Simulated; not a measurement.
# ClLuO4Bi2Zr2S2Ge2, r2SCAN: a self-consistent calculation at fixed positions

Program: an electronic-structure code (development build), plane waves with its own PAW datasets. The cell is a stack of two films. It was generated, and needn't be a real material.

## Input

Lengths are in Å, energies in eV and positions fractional. Keys for the starting density, mixing and convergence are left out.

```yaml
crystal:
  lattice:
    - [8.834883, 0.238752, -0.07975]
    - [0.105393, 3.817368, 0.017142]
    - [-0.080165, 0.039035, 8.314623]
  atoms:
    - { symbol: Cl, position: [0.352409, 0.585526, 0.361402] }
    - { symbol: Lu, position: [0.780617, 0.604099, 0.366617] }
    - { symbol: O, position: [0.654685, 0.039896, 0.405076] }
    - { symbol: O, position: [0.663502, 0.624662, 0.158542] }
    - { symbol: O, position: [0.979182, 0.072563, 0.369914] }
    - { symbol: O, position: [0.992891, 0.599807, 0.155253] }
    - { symbol: Bi, position: [0.570651, 0.112359, 0.14244] }
    - { symbol: Bi, position: [0.100526, 0.102818, 0.117837] }
    - { symbol: Zr, position: [0.969756, 0.98996, 0.610679] }
    - { symbol: Zr, position: [0.403426, 0.522684, 0.840192] }
    - { symbol: S, position: [0.324409, 0.039402, 0.59928] }
    - { symbol: S, position: [0.086024, 0.513999, 0.833724] }
    - { symbol: Ge, position: [0.666996, 0.965607, 0.865247] }
    - { symbol: Ge, position: [0.721815, 0.533761, 0.646713] }
kpoints:
  mp_grid: { grid: [2, 5, 2], shift: [0.0, 0.0, 0.0] }
magnetization:
  spin_polarized: false
scf:
  occupations: { method: fermi_dirac, width: 0.0145 }
  lower_state_search: "off"
hamiltonian:
  pseudopotentials: { kind: paw }
  xc: r2scan
basis:
  ecutwfc: 500
```

## Result

- Free energy: -61732.3947 eV per cell, -4409.4568 eV per atom (its zero depends on the PAW datasets)
- Energy extrapolated to zero smearing: -61732.3946 eV per cell
- Valence electrons: 150
- k-points at the start of the run: 12
- Spin: not polarised

Electrons near each atom are the smooth valence density's integral over a sphere (radii in Å: Cl 1.28, Lu 1.40, O 0.95, Bi 1.40, Zr 1.40, S 1.32, Ge 1.40). The spheres may overlap, only waves up to 11 Å⁻¹ are summed, and the values aren't ionic charges.

| Atom | Electrons |
|---|---|
| Cl 1 | 6.16 |
| Lu 2 | 23.46 |
| O 3 | 5.68 |
| O 4 | 5.88 |
| O 5 | 5.66 |
| O 6 | 5.66 |
| Bi 7 | 13.04 |
| Bi 8 | 12.67 |
| Zr 9 | 9.88 |
| Zr 10 | 9.71 |
| S 11 | 5.10 |
| S 12 | 5.31 |
| Ge 13 | 12.99 |
| Ge 14 | 13.06 |

Long-wave Fourier components of the smooth valence density, as its integral over the cell times exp(-iG·r), in electrons:

| h k l | d, Å | Re | Im |
|---|---|---|---|
| 1 0 0 | 8.824 | -0.45 | 39.4 |
| 0 0 1 | 8.313 | -7.33 | -15.1 |
| 1 0 -1 | 6.109 | -19.6 | -9.80 |
| 1 0 1 | 5.994 | -0.57 | -25.0 |
| 2 0 0 | 4.412 | -11.1 | -17.2 |
| 0 0 2 | 4.157 | -13.9 | 4.51 |
| 2 0 -1 | 3.928 | 25.2 | -22.6 |
| 2 0 1 | 3.867 | 15.2 | -27.6 |
| 0 1 0 | 3.813 | -2.63 | 10.7 |
| 1 0 -2 | 3.788 | 16.1 | 5.12 |
| 1 0 2 | 3.733 | -9.08 | -14.7 |
| 1 1 0 | 3.572 | -13.4 | -8.62 |
| 0 1 1 | 3.479 | 11.5 | -8.32 |
| 0 1 -1 | 3.453 | 10.1 | -10.7 |

This state isn't known to be the ground state.
